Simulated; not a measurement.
# Mo2Ag4O8H, r2SCAN: a self-consistent calculation at fixed positions

Program: an electronic-structure code (development build), plane waves with its own PAW datasets. The cell is a crystal's, with a point defect. It was generated, and needn't be a real material. It carries a charge of -1 e.

## Input

Lengths are in Å, energies in eV and positions fractional. Keys for the starting density, mixing and convergence are left out.

```yaml
crystal:
  lattice:
    - [-0.087268, 4.783408, 4.689279]
    - [4.592533, -0.049185, 4.651195]
    - [4.62894, 4.781732, -0.085592]
  atoms:
    - { symbol: Mo, position: [0.012758, 0.986518, 0.996322] }
    - { symbol: Mo, position: [0.252486, 0.246367, 0.265677] }
    - { symbol: Ag, position: [0.628318, 0.604872, 0.613882] }
    - { symbol: Ag, position: [0.119922, 0.647084, 0.607233] }
    - { symbol: Ag, position: [0.617859, 0.60693, 0.124801] }
    - { symbol: Ag, position: [0.606037, 0.132711, 0.62981] }
    - { symbol: O, position: [0.368168, 0.382215, 0.35958] }
    - { symbol: O, position: [0.355179, 0.874838, 0.887279] }
    - { symbol: O, position: [0.381808, 0.35539, 0.907185] }
    - { symbol: O, position: [0.900603, 0.336534, 0.873834] }
    - { symbol: O, position: [0.905924, 0.364586, 0.372328] }
    - { symbol: O, position: [0.887918, 0.892944, 0.880942] }
    - { symbol: O, position: [0.336417, 0.910651, 0.359615] }
    - { symbol: O, position: [0.903981, 0.874912, 0.325227] }
    - { symbol: H, position: [0.075679, 0.998032, 0.596013] }
kpoints:
  mp_grid: { grid: [3, 4, 3], shift: [0.5, 0.5, 0.5] }
magnetization:
  spin_polarized: false
scf:
  occupations: { method: cold, width: 0.114 }
  lower_state_search: "off"
hamiltonian:
  pseudopotentials: { kind: paw }
  xc: r2scan
total_charge: -1
basis:
  ecutwfc: 500
```

## Result

- Free energy: -44898.0311 eV per cell, -2993.2021 eV per atom (its zero depends on the PAW datasets)
- Energy extrapolated to zero smearing: -44898.0304 eV per cell
- Valence electrons: 154
- k-points at the start of the run: 18
- Spin: not polarised

Electrons near each atom are the smooth valence density's integral over a sphere (radii in Å: Mo 1.40, Ag 1.40, O 0.95, H 0.66). The spheres may overlap, only waves up to 11 Å⁻¹ are summed, and the values aren't ionic charges.

| Atom | Electrons |
|---|---|
| Mo 1 | 13.69 |
| Mo 2 | 13.37 |
| Ag 3 | 17.92 |
| Ag 4 | 17.97 |
| Ag 5 | 17.94 |
| Ag 6 | 17.91 |
| O 7 | 5.70 |
| O 8 | 5.66 |
| O 9 | 5.61 |
| O 10 | 5.63 |
| O 11 | 5.64 |
| O 12 | 5.71 |
| O 13 | 5.69 |
| O 14 | 5.70 |
| H 15 | 0.56 |

Long-wave Fourier components of the smooth valence density, as the integral over the cell of the density times exp(-iG·r), in electrons:

| h k l | d, Å | Re | Im |
|---|---|---|---|
| 1 0 0 | 5.504 | -9.13 | 5.69 |
| 0 0 1 | 5.501 | -12.3 | 8.16 |
| 0 1 0 | 5.442 | -9.88 | 8.34 |
| 1 1 1 | 5.368 | -8.44 | -8.93 |
| 1 0 1 | 4.807 | -3.56 | 1.02 |
| 1 1 0 | 4.712 | 7.56 | -0.44 |
| 0 1 1 | 4.653 | 3.76 | 2.89 |
| 0 1 -1 | 3.382 | 16.3 | -2.86 |
| 1 -1 0 | 3.362 | 18.3 | -10.2 |
| 1 0 -1 | 3.355 | 16.2 | 2.02 |
| 2 1 1 | 3.348 | 16.4 | 3.40 |
| 1 1 2 | 3.325 | 17.5 | -4.86 |
| 1 2 1 | 3.268 | 16.4 | -0.16 |
| 1 -1 1 | 2.894 | 26.3 | -21.7 |

This state isn't known to be the ground state.
